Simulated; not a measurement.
# Bi2Ba3Br2O5, r2SCAN: a self-consistent calculation at fixed positions

Program: an electronic-structure code (development build), plane waves with its own PAW datasets. The cell is a known structure type with other elements put in, at an estimated volume. It was generated, and needn't be a real material.

## Input

Lengths are in Å, energies in eV and positions fractional. Keys for the starting density, mixing and convergence are left out.

```yaml
crystal:
  lattice:
    - [0.0, 4.43873, 0.0]
    - [4.43873, 0.0, 0.0]
    - [2.219365, 2.219365, -12.94251]
  atoms:
    - { symbol: Bi, position: [0.5828, 0.5828, 0.8344] }
    - { symbol: Bi, position: [0.4172, 0.4172, 0.1656] }
    - { symbol: Ba, position: [0.0, 0.0, 0.0] }
    - { symbol: Ba, position: [0.1643, 0.1643, 0.6714] }
    - { symbol: Ba, position: [0.8357, 0.8357, 0.3286] }
    - { symbol: Br, position: [0.7095, 0.7095, 0.581] }
    - { symbol: Br, position: [0.2905, 0.2905, 0.419] }
    - { symbol: O, position: [0.5, 0.5, 0.0] }
    - { symbol: O, position: [0.5907, 0.0907, 0.8186] }
    - { symbol: O, position: [0.0907, 0.5907, 0.8186] }
    - { symbol: O, position: [0.4093, 0.9093, 0.1814] }
    - { symbol: O, position: [0.9093, 0.4093, 0.1814] }
kpoints:
  mp_grid: { grid: [4, 4, 2], shift: [0.0, 0.0, 0.0] }
magnetization:
  spin_polarized: false
scf:
  occupations: { method: fermi_dirac, width: 0.0111 }
  lower_state_search: "off"
hamiltonian:
  pseudopotentials: { kind: paw }
  xc: r2scan
basis:
  ecutwfc: 500
```

## Result

- Free energy: -51155.9709 eV per cell, -4262.9976 eV per atom (its zero depends on the PAW datasets)
- Energy extrapolated to zero smearing: -51155.9704 eV per cell
- Valence electrons: 104
- k-points at the start of the run: 14
- Spin: not polarised

Electrons near each atom are the smooth valence density's integral over a sphere (radii in Å: Bi 1.40, Ba 1.40, Br 1.40, O 0.95). The spheres may overlap, only waves up to 11 Å⁻¹ are summed, and the values aren't ionic charges.

| Atom | Electrons |
|---|---|
| Bi 1 | 12.92 |
| Bi 2 | 12.92 |
| Ba 3 | 7.27 |
| Ba 4 | 7.34 |
| Ba 5 | 7.34 |
| Br 6 | 6.18 |
| Br 7 | 6.18 |
| O 8 | 5.69 |
| O 9 | 5.67 |
| O 10 | 5.67 |
| O 11 | 5.67 |
| O 12 | 5.67 |

Long-wave Fourier components of the smooth valence density, as its integral over the cell times exp(-iG·r), in electrons:

| h k l | d, Å | Re | Im |
|---|---|---|---|
| 0 0 1 | 12.943 | 19.2 | 0.00 |
| 0 0 2 | 6.471 | -16.4 | 0.00 |
| 0 1 0 | 4.375 | -14.7 | 0.00 |
| 0 1 1 | 4.375 | -14.7 | 0.00 |
| 1 0 0 | 4.375 | -14.7 | 0.00 |
| 1 0 1 | 4.375 | -14.7 | 0.00 |
| 0 0 3 | 4.314 | -20.3 | 0.00 |
| 0 1 2 | 3.947 | -4.59 | 0.00 |
| 0 1 -1 | 3.947 | -4.59 | 0.00 |
| 1 0 2 | 3.947 | -4.59 | 0.00 |
| 1 0 -1 | 3.947 | -4.59 | 0.00 |
| 0 1 3 | 3.370 | 11.2 | 0.00 |
| 0 1 -2 | 3.370 | 11.2 | 0.00 |
| 1 0 3 | 3.370 | 11.2 | 0.00 |

This state isn't known to be the ground state.
